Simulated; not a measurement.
# Cd2Br6Cs2, a composed functional: a self-consistent calculation at fixed positions

Program: an electronic-structure code (development build), plane waves with its own PAW datasets. The cell matches entry 1534491 of the Crystallography Open Database, at 1.037 times its volume per atom.

## Input

Lengths are in Å, energies in eV and positions fractional. Keys for the starting density, mixing and convergence are left out.

```yaml
crystal:
  lattice:
    - [6.91356664, 0.0, 0.0]
    - [-3.45678332, 5.98732079, 0.0]
    - [0.0, 0.0, 5.94182081]
  atoms:
    - { symbol: Cd, position: [0.0, 0.0, 0.0] }
    - { symbol: Cd, position: [0.0, 0.0, 0.5] }
    - { symbol: Br, position: [0.19, 0.81, 0.25] }
    - { symbol: Br, position: [0.38, 0.19, 0.75] }
    - { symbol: Br, position: [0.19, 0.38, 0.25] }
    - { symbol: Br, position: [0.81, 0.19, 0.75] }
    - { symbol: Br, position: [0.62, 0.81, 0.25] }
    - { symbol: Br, position: [0.81, 0.62, 0.75] }
    - { symbol: Cs, position: [0.6667, 0.3333, 0.25] }
    - { symbol: Cs, position: [0.3334, 0.6667, 0.75] }
kpoints:
  mp_grid: { grid: [3, 3, 3], shift: [0.0, 0.0, 0.5] }
magnetization:
  spin_polarized: false
scf:
  occupations: { method: fermi_dirac }
  lower_state_search: "off"
hamiltonian:
  pseudopotentials: { kind: paw }
  xc: { exchange: r2scan, correlation: pbesol }
basis:
  ecutwfc: 500
```

## Result

- Free energy: -44752.1940 eV per cell, -4475.2194 eV per atom (its zero depends on the PAW datasets)
- Energy extrapolated to zero smearing: -44752.1940 eV per cell
- Valence electrons: 100
- k-points at the start of the run: 8
- Spin: not polarised

Electrons near each atom are the smooth valence density's integral over a sphere (radii in Å: Cd 1.40, Br 1.40, Cs 1.40). The spheres may overlap, only waves up to 11 Å⁻¹ are summed, and the values aren't ionic charges.

| Atom | Electrons |
|---|---|
| Cd 1 | 18.71 |
| Cd 2 | 18.71 |
| Br 3 | 6.26 |
| Br 4 | 6.26 |
| Br 5 | 6.26 |
| Br 6 | 6.26 |
| Br 7 | 6.26 |
| Br 8 | 6.26 |
| Cs 9 | 6.75 |
| Cs 10 | 6.75 |

Long-wave Fourier components of the smooth valence density, as its integral over the cell times exp(-iG·r), in electrons:

| h k l | d, Å | Re | Im |
|---|---|---|---|
| 1 0 0 | 5.987 | 29.0 | 0.00 |
| 1 -1 0 | 5.987 | 29.0 | 0.00 |
| 0 1 0 | 5.987 | 29.0 | 0.00 |
| 1 0 1 | 4.218 | -1.97 | 0.00 |
| 1 0 -1 | 4.218 | 1.97 | 0.00 |
| 1 -1 1 | 4.218 | 1.97 | 0.00 |
| 1 -1 -1 | 4.218 | -1.97 | 0.00 |
| 0 1 1 | 4.218 | 1.97 | 0.00 |
| 0 1 -1 | 4.218 | -1.97 | 0.00 |
| 2 -1 0 | 3.457 | 30.7 | 0.00 |
| 1 1 0 | 3.457 | 30.7 | 0.00 |
| 1 -2 0 | 3.457 | 30.7 | 0.00 |
| 2 0 0 | 2.994 | 15.8 | 0.00 |
| 2 -2 0 | 2.994 | 15.8 | 0.00 |

This state isn't known to be the ground state.
